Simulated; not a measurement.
# Li2Ti2O4, PBE with spin-orbit coupling: a self-consistent calculation at fixed positions

Program: an electronic-structure code (development build), plane waves with its own PAW datasets. The cell is a known structure type with other elements put in, at an estimated volume. It was generated, and needn't be a real material.

## Input

Lengths are in Å, energies in eV and positions fractional. Keys for the starting density, mixing and convergence are left out.

```yaml
crystal:
  lattice:
    - [1.422026, 2.463021, 0.0]
    - [-1.422026, 2.463021, 0.0]
    - [0.0, 0.0, 10.183478]
  atoms:
    - { symbol: Li, position: [0.0, 0.0, 0.0] }
    - { symbol: Li, position: [0.0, 0.0, 0.5] }
    - { symbol: Ti, position: [0.3333, 0.3334, 0.75], spin: 1, spin_axis: [0.0, 0.0, 1.0] }
    - { symbol: Ti, position: [0.6666, 0.6667, 0.25], spin: -1, spin_axis: [0.0, 0.0, 1.0] }
    - { symbol: O, position: [0.3333, 0.3334, 0.1285] }
    - { symbol: O, position: [0.6666, 0.6667, 0.6285] }
    - { symbol: O, position: [0.3333, 0.3334, 0.3715] }
    - { symbol: O, position: [0.6667, 0.6667, 0.8715] }
kpoints:
  mp_grid: { grid: [7, 7, 2], shift: [0.0, 0.0, 0.5] }
magnetization:
  noncollinear: true
  spin_orbit: true
scf:
  occupations: { method: fermi_dirac, width: 0.019 }
hamiltonian:
  pseudopotentials: { kind: paw_fr }
  xc: pbe
basis:
  ecutwfc: 420
```

## Result

- Free energy: -7689.5243 eV per cell, -961.1905 eV per atom (its zero depends on the PAW datasets)
- Energy extrapolated to zero smearing: -7689.5229 eV per cell
- Valence electrons: 54
- k-points at the start of the run: 98
- Spin: spinor wavefunctions
- Total spin moment of the cell: about (0.0, 0.0, 0.0) μB

Electrons near each atom are the smooth valence density's integral over a sphere (radii in Å: Li 1.40, Ti 1.40, O 0.95). The spheres may overlap, only waves up to 11 Å⁻¹ are summed, and the values aren't ionic charges. The spin moments are the program's own, under a smooth weight round each atom that overlaps its neighbours', so an atom can show some of a neighbour's spin and they needn't add up to the total.

| Atom | Electrons | Spin moment (x, y, z), μB |
|---|---|---|
| Li 1 | 3.44 | 0.00, 0.00, 0.00 |
| Li 2 | 3.44 | 0.00, 0.00, 0.00 |
| Ti 3 | 11.72 | 0.01, 0.00, 0.70 |
| Ti 4 | 11.72 | -0.01, 0.00, -0.70 |
| O 5 | 5.75 | 0.00, 0.00, -0.12 |
| O 6 | 5.75 | 0.00, 0.00, 0.12 |
| O 7 | 5.75 | 0.00, 0.00, -0.12 |
| O 8 | 5.75 | 0.00, 0.00, 0.12 |

Long-wave Fourier components of the smooth valence density, as its integral over the cell times exp(-iG·r), in electrons:

| h k l | d, Å | Re | Im |
|---|---|---|---|
| 0 0 2 | 5.092 | -15.6 | 0.00 |
| 0 0 4 | 2.546 | 0.29 | 0.00 |
| 1 0 0 | 2.463 | -10.5 | 0.00 |
| 0 1 0 | 2.463 | -10.5 | 0.00 |
| 1 1 0 | 2.463 | -10.5 | 0.00 |
| 1 0 1 | 2.394 | 0.87 | 0.00 |
| 1 0 -1 | 2.394 | -0.87 | 0.00 |
| 0 1 1 | 2.394 | 0.87 | 0.00 |
| 0 1 -1 | 2.394 | -0.87 | 0.00 |
| 1 1 1 | 2.394 | -0.87 | 0.00 |
| 1 1 -1 | 2.394 | 0.87 | 0.00 |
| 1 0 2 | 2.217 | 8.97 | 0.00 |
| 1 0 -2 | 2.217 | 8.97 | 0.00 |
| 0 1 2 | 2.217 | 8.97 | 0.00 |

This state isn't known to be the ground state.
